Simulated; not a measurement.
# Sn2As4Zn2, r2SCAN: a self-consistent calculation at fixed positions

Program: an electronic-structure code (development build), plane waves with its own PAW datasets. The cell is strained, with displaced atoms. It was generated, and needn't be a real material.

## Input

Lengths are in Å, energies in eV and positions fractional. Keys for the starting density, mixing and convergence are left out.

```yaml
crystal:
  lattice:
    - [-0.076062, 5.764868, 0.07551]
    - [5.872185, -0.076062, -0.086627]
    - [2.984688, 2.768893, -5.70398]
  atoms:
    - { symbol: Sn, position: [0.490531, 0.442117, 0.005929] }
    - { symbol: Sn, position: [0.23529, 0.779332, 0.460521] }
    - { symbol: As, position: [0.352681, 0.322463, 0.737632] }
    - { symbol: As, position: [0.619577, 0.117675, 0.28494] }
    - { symbol: As, position: [0.866337, 0.886906, 0.764867] }
    - { symbol: As, position: [0.104632, 0.658323, 0.240175] }
    - { symbol: Zn, position: [0.015545, 0.978908, 0.015525] }
    - { symbol: Zn, position: [0.694046, 0.225858, 0.507572] }
kpoints:
  mp_grid: { grid: [4, 4, 3], shift: [0.0, 0.0, 0.0] }
magnetization:
  spin_polarized: false
scf:
  occupations: { method: fermi_dirac }
  lower_state_search: "off"
hamiltonian:
  pseudopotentials: { kind: paw }
  xc: r2scan
basis:
  ecutwfc: 500
```

## Result

- Free energy: -38185.9584 eV per cell, -4773.2448 eV per atom (its zero depends on the PAW datasets)
- Energy extrapolated to zero smearing: -38185.9538 eV per cell
- Valence electrons: 112
- k-points at the start of the run: 26
- Spin: not polarised

Electrons near each atom are the smooth valence density's integral over a sphere (radii in Å: Sn 1.40, As 1.40, Zn 1.40). The spheres may overlap, only waves up to 11 Å⁻¹ are summed, and the values aren't ionic charges.

| Atom | Electrons |
|---|---|
| Sn 1 | 12.26 |
| Sn 2 | 12.47 |
| As 3 | 14.27 |
| As 4 | 14.56 |
| As 5 | 14.10 |
| As 6 | 14.51 |
| Zn 7 | 11.77 |
| Zn 8 | 11.69 |

Long-wave Fourier components of the smooth valence density, as the integral over the cell of the density times exp(-iG·r), in electrons:

| h k l | d, Å | Re | Im |
|---|---|---|---|
| 0 0 1 | 5.695 | -1.55 | -3.53 |
| 0 1 1 | 5.281 | 3.77 | 1.96 |
| 1 0 0 | 5.196 | -1.73 | -2.87 |
| 0 1 0 | 5.155 | 10.0 | -2.86 |
| 1 0 1 | 5.089 | 3.90 | -2.51 |
| 1 -1 0 | 4.165 | 0.17 | -14.5 |
| 1 1 1 | 4.060 | 2.09 | -9.38 |
| 1 -1 -1 | 3.427 | 40.2 | -43.6 |
| 1 1 2 | 3.309 | 34.0 | -31.6 |
| 1 1 0 | 3.303 | 28.7 | 49.0 |
| 1 -1 1 | 3.300 | 32.1 | 41.6 |
| 0 1 2 | 3.232 | -4.86 | 2.89 |
| 1 0 -1 | 3.209 | 7.09 | -0.93 |
| 0 1 -1 | 3.146 | -9.93 | 1.50 |

This state isn't known to be the ground state.
